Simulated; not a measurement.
# PbTiO3, a composed functional: a self-consistent calculation at fixed positions

Program: an electronic-structure code (development build), plane waves with its own PAW datasets. The cell is strained, with displaced atoms. It was generated, and needn't be a real material.

## Input

Lengths are in Å, energies in eV and positions fractional. Keys for the starting density, mixing and convergence are left out.

```yaml
crystal:
  lattice:
    - [3.89345, 0.008643, -0.042575]
    - [0.008643, 4.115429, 0.017441]
    - [-0.042575, 0.017441, 3.891415]
  atoms:
    - { symbol: Pb, position: [0.020053, 0.994274, 0.954232] }
    - { symbol: Ti, position: [0.488883, 0.491335, 0.476959], spin: 1.0 }
    - { symbol: O, position: [0.030642, 0.536061, 0.50283] }
    - { symbol: O, position: [0.47092, 0.014927, 0.479] }
    - { symbol: O, position: [0.519557, 0.46155, 0.973235] }
kpoints:
  mp_grid: { grid: [3, 3, 3], shift: [0, 0, 0] }
magnetization:
  spin_polarized: true
scf:
  occupations: { method: fermi_dirac }
hamiltonian:
  pseudopotentials: { kind: paw }
  xc:
    exchange: pbe
    correlation: pbe
    exx: { coeff: 0.403, omega: 0.196 }
basis:
  ecutwfc: 420
```

## Result

The hybrid ran on the mesh above. Its free energy and density were then corrected to a 5×5×5 mesh, by adding the change that a PBE run showed between the two meshes.

- Free energy: -16116.2196 eV per cell, -3223.2439 eV per atom (its zero depends on the PAW datasets)
- Valence electrons: 44
- k-points at the start of the run: 14
- Spin: collinear, with every site's spin moment under 0.01 μB

Electrons near each atom are the smooth valence density's integral over a sphere (radii in Å: Pb 1.40, Ti 1.40, O 0.95). The spheres may overlap, only waves up to 11 Å⁻¹ are summed, and the values aren't ionic charges.

| Atom | Electrons |
|---|---|
| Pb 1 | 11.75 |
| Ti 2 | 11.84 |
| O 3 | 5.80 |
| O 4 | 5.73 |
| O 5 | 5.78 |

Long-wave Fourier components of the smooth valence density, as the integral over the cell of the density times exp(-iG·r), in electrons:

| h k l | d, Å | Re | Im |
|---|---|---|---|
| 0 1 0 | 4.115 | -4.03 | -0.72 |
| 1 0 0 | 3.893 | -4.33 | -3.06 |
| 0 0 1 | 3.891 | -4.59 | 1.68 |
| 0 1 1 | 2.840 | 9.11 | 0.58 |
| 1 1 0 | 2.834 | 9.65 | 2.19 |
| 1 -1 0 | 2.822 | 9.11 | -3.90 |
| 0 1 -1 | 2.815 | 9.08 | -2.55 |
| 1 0 -1 | 2.783 | 8.83 | -0.97 |
| 1 0 1 | 2.722 | 8.62 | 4.51 |
| 1 -1 -1 | 2.308 | 9.84 | -2.79 |
| 1 1 -1 | 2.302 | 10.1 | -3.67 |
| 1 1 1 | 2.280 | 10.2 | -0.16 |
| 1 -1 1 | 2.261 | 10.2 | 0.57 |
| 0 2 0 | 2.058 | 18.2 | 0.34 |

This state isn't known to be the ground state. A hybrid can settle in a wrong state on a partly filled d or f shell, so these values are doubtful.
